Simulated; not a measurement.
# Sr2ZnN2, RPBE: a self-consistent calculation at fixed positions

Program: an electronic-structure code (development build), plane waves with its own PAW datasets. The cell is disordered. It was generated, and needn't be a real material.

## Input

Lengths are in Å, energies in eV and positions fractional. Keys for the starting density, mixing and convergence are left out.

```yaml
crystal:
  lattice:
    - [4.18964, -0.25534, 0.800921]
    - [0.082293, 4.170613, -0.434322]
    - [-0.134725, 0.463429, 5.428378]
  atoms:
    - { symbol: Sr, position: [0.264445, 0.409611, 0.733586] }
    - { symbol: Sr, position: [0.691278, 0.523211, 0.187465] }
    - { symbol: Zn, position: [0.156381, 0.061163, 0.244511] }
    - { symbol: "N", position: [0.60183, 0.019762, 0.459745] }
    - { symbol: "N", position: [0.807802, 0.725533, 0.62039] }
kpoints:
  mp_grid: { grid: [4, 4, 4], shift: [0.5, 0.5, 0.5] }
magnetization:
  spin_polarized: false
scf:
  occupations: { method: cold, width: 0.1133 }
  lower_state_search: "off"
hamiltonian:
  pseudopotentials: { kind: paw }
  xc: rpbe
basis:
  ecutwfc: 420
```

## Result

- Free energy: -11195.4485 eV per cell, -2239.0897 eV per atom (its zero depends on the PAW datasets)
- Energy extrapolated to zero smearing: -11195.4473 eV per cell
- Valence electrons: 42
- k-points at the start of the run: 32
- Spin: not polarised

Electrons near each atom are the smooth valence density's integral over a sphere (radii in Å: Sr 1.40, Zn 1.40, N 1.02). The spheres may overlap, only waves up to 11 Å⁻¹ are summed, and the values aren't ionic charges.

| Atom | Electrons |
|---|---|
| Sr 1 | 8.14 |
| Sr 2 | 8.22 |
| Zn 3 | 11.19 |
| N 4 | 4.59 |
| N 5 | 4.53 |

Long-wave Fourier components of the smooth valence density, as the integral over the cell of the density times exp(-iG·r), in electrons:

| h k l | d, Å | Re | Im |
|---|---|---|---|
| 0 0 1 | 5.382 | -5.24 | -8.08 |
| 1 0 0 | 4.213 | 0.69 | -2.17 |
| 0 1 0 | 4.186 | 0.90 | -2.55 |
| 1 0 1 | 3.602 | 2.33 | -4.66 |
| 0 1 -1 | 3.320 | -1.64 | 7.42 |
| 0 1 1 | 3.289 | -6.74 | -10.8 |
| 1 0 -1 | 3.091 | 1.32 | -0.48 |
| 1 -1 0 | 3.058 | 12.2 | -5.30 |
| 1 1 0 | 2.888 | -5.01 | -5.55 |
| 1 -1 1 | 2.809 | -8.03 | -5.45 |
| 0 0 2 | 2.691 | -11.9 | -5.97 |
| 1 1 1 | 2.659 | -9.99 | -10.2 |
| 1 -1 -1 | 2.531 | 10.2 | 1.47 |
| 1 0 2 | 2.448 | -1.94 | 7.34 |

This state isn't known to be the ground state.
